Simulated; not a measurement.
# Lu2Zn2K4, a composed functional: a self-consistent calculation at fixed positions

Program: an electronic-structure code (development build), plane waves with its own PAW datasets. The cell is a known structure type with other elements put in, then strained and with its atoms displaced. It was generated, and needn't be a real material.

## Input

Lengths are in Å, energies in eV and positions fractional. Keys for the starting density, mixing and convergence are left out.

```yaml
crystal:
  lattice:
    - [5.064564, 3.986477, -0.09716]
    - [5.147354, -4.089043, -0.069302]
    - [0.099604, 0.020651, -6.217508]
  atoms:
    - { symbol: Lu, position: [0.758616, 0.290774, 0.744504] }
    - { symbol: Lu, position: [0.237114, 0.723867, 0.277709] }
    - { symbol: Zn, position: [0.493059, 0.524769, 0.008384] }
    - { symbol: Zn, position: [0.517374, 0.53126, 0.538875] }
    - { symbol: K, position: [0.271688, 0.042598, 0.788595] }
    - { symbol: K, position: [0.692829, 0.982351, 0.260139] }
    - { symbol: K, position: [0.02059, 0.287084, 0.244027] }
    - { symbol: K, position: [0.982547, 0.687809, 0.719662] }
kpoints:
  mp_grid: { grid: [2, 2, 2], shift: [0, 0, 0] }
magnetization:
  spin_polarized: false
scf:
  occupations: { method: fermi_dirac }
hamiltonian:
  pseudopotentials: { kind: paw }
  xc:
    exchange: pbe
    correlation: pbe
    exx: { coeff: 0.363, omega: 0.103 }
basis:
  ecutwfc: 420
```

## Result

The hybrid ran on the mesh above. Its free energy and density were then corrected to a 3×3×3 mesh, by adding the change that a PBE run showed between the two meshes.

- Free energy: -42250.4581 eV per cell, -5281.3073 eV per atom (its zero depends on the PAW datasets)
- Valence electrons: 110
- k-points at the start of the run: 8
- Spin: not polarised

Electrons near each atom are the smooth valence density's integral over a sphere (radii in Å: Lu 1.40, Zn 1.40, K 1.40). The spheres may overlap, only waves up to 11 Å⁻¹ are summed, and the values aren't ionic charges.

| Atom | Electrons |
|---|---|
| Lu 1 | 22.94 |
| Lu 2 | 22.90 |
| Zn 3 | 11.31 |
| Zn 4 | 11.43 |
| K 5 | 7.89 |
| K 6 | 7.88 |
| K 7 | 7.91 |
| K 8 | 7.93 |

Long-wave Fourier components of the smooth valence density, as its integral over the cell times exp(-iG·r), in electrons:

| h k l | d, Å | Re | Im |
|---|---|---|---|
| 0 1 0 | 6.396 | -20.9 | 2.76 |
| 1 0 0 | 6.270 | -7.64 | 0.23 |
| 0 0 1 | 6.215 | -4.17 | 2.05 |
| 1 1 0 | 5.103 | 49.7 | -6.26 |
| 0 1 1 | 4.490 | 31.2 | -10.0 |
| 1 0 1 | 4.471 | -31.4 | -1.85 |
| 0 1 -1 | 4.425 | -27.2 | 0.10 |
| 1 0 -1 | 4.359 | 27.8 | 0.22 |
| 1 -1 0 | 4.037 | -22.4 | 0.53 |
| 1 1 1 | 4.008 | 8.02 | -0.41 |
| 1 1 -1 | 3.883 | -14.3 | -3.11 |
| 1 -1 1 | 3.397 | 30.8 | 3.37 |
| 1 -1 -1 | 3.374 | -22.0 | -2.42 |
| 0 2 0 | 3.198 | -14.6 | -5.83 |

This state isn't known to be the ground state.
